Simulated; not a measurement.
# H6Ba2Be2, a composed functional: a self-consistent calculation at fixed positions

Program: an electronic-structure code (development build), plane waves with its own PAW datasets. The cell is a known structure type with other elements put in, at an estimated volume. It was generated, and needn't be a real material.

## Input

Lengths are in Å, energies in eV and positions fractional. Keys for the starting density, mixing and convergence are left out.

```yaml
crystal:
  lattice:
    - [4.906598, 0.0, 0.0]
    - [0.0, 5.714273, 0.0]
    - [-2.329992, 0.0, 7.183778]
  atoms:
    - { symbol: H, position: [0.907, 0.25, 0.6392] }
    - { symbol: H, position: [0.093, 0.75, 0.3608] }
    - { symbol: Ba, position: [0.1822, 0.75, 0.769] }
    - { symbol: Ba, position: [0.8178, 0.25, 0.231] }
    - { symbol: H, position: [0.6969, 0.4513, 0.8276] }
    - { symbol: H, position: [0.3031, 0.9513, 0.1724] }
    - { symbol: H, position: [0.3031, 0.5487, 0.1724] }
    - { symbol: H, position: [0.6969, 0.0487, 0.8276] }
    - { symbol: Be, position: [0.761, 0.25, 0.7614] }
    - { symbol: Be, position: [0.239, 0.75, 0.2386] }
kpoints:
  mp_grid: { grid: [4, 3, 3], shift: [0.0, 0.0, 0.0] }
magnetization:
  spin_polarized: false
scf:
  occupations: { method: methfessel_paxton, width: 0.0995 }
  lower_state_search: "off"
hamiltonian:
  pseudopotentials: { kind: paw }
  xc: { exchange: rpw86, correlation: pbe }
basis:
  ecutwfc: 420
```

## Result

- Free energy: -12298.9701 eV per cell, -1229.8970 eV per atom (its zero depends on the PAW datasets)
- Energy extrapolated to zero smearing: -12298.9673 eV per cell
- Valence electrons: 30
- k-points at the start of the run: 14
- Spin: not polarised

Electrons near each atom are the smooth valence density's integral over a sphere (radii in Å: H 0.66, Ba 1.40, Be 1.31). The spheres may overlap, only waves up to 11 Å⁻¹ are summed, and the values aren't ionic charges.

| Atom | Electrons |
|---|---|
| H 1 | 0.72 |
| H 2 | 0.72 |
| Ba 3 | 7.27 |
| Ba 4 | 7.27 |
| H 5 | 0.72 |
| H 6 | 0.72 |
| H 7 | 0.72 |
| H 8 | 0.72 |
| Be 9 | 2.52 |
| Be 10 | 2.52 |

Long-wave Fourier components of the smooth valence density, as its integral over the cell times exp(-iG·r), in electrons:

| h k l | d, Å | Re | Im |
|---|---|---|---|
| 0 0 1 | 7.184 | 2.67 | 0.00 |
| 1 0 0 | 4.667 | 5.42 | 0.00 |
| 1 0 -1 | 4.619 | -5.23 | 0.00 |
| 0 1 1 | 4.472 | -6.59 | 0.00 |
| 0 1 -1 | 4.472 | 6.59 | 0.00 |
| 1 1 0 | 3.615 | 11.9 | 0.00 |
| 1 -1 0 | 3.615 | -11.9 | 0.00 |
| 1 1 -1 | 3.592 | 3.69 | 0.00 |
| 1 -1 -1 | 3.592 | -3.69 | 0.00 |
| 0 0 2 | 3.592 | -12.6 | 0.00 |
| 1 0 1 | 3.457 | 1.73 | 0.00 |
| 1 0 -2 | 3.398 | -2.98 | 0.00 |
| 0 1 2 | 3.041 | -2.20 | 0.00 |
| 0 1 -2 | 3.041 | 2.20 | 0.00 |

This state isn't known to be the ground state.
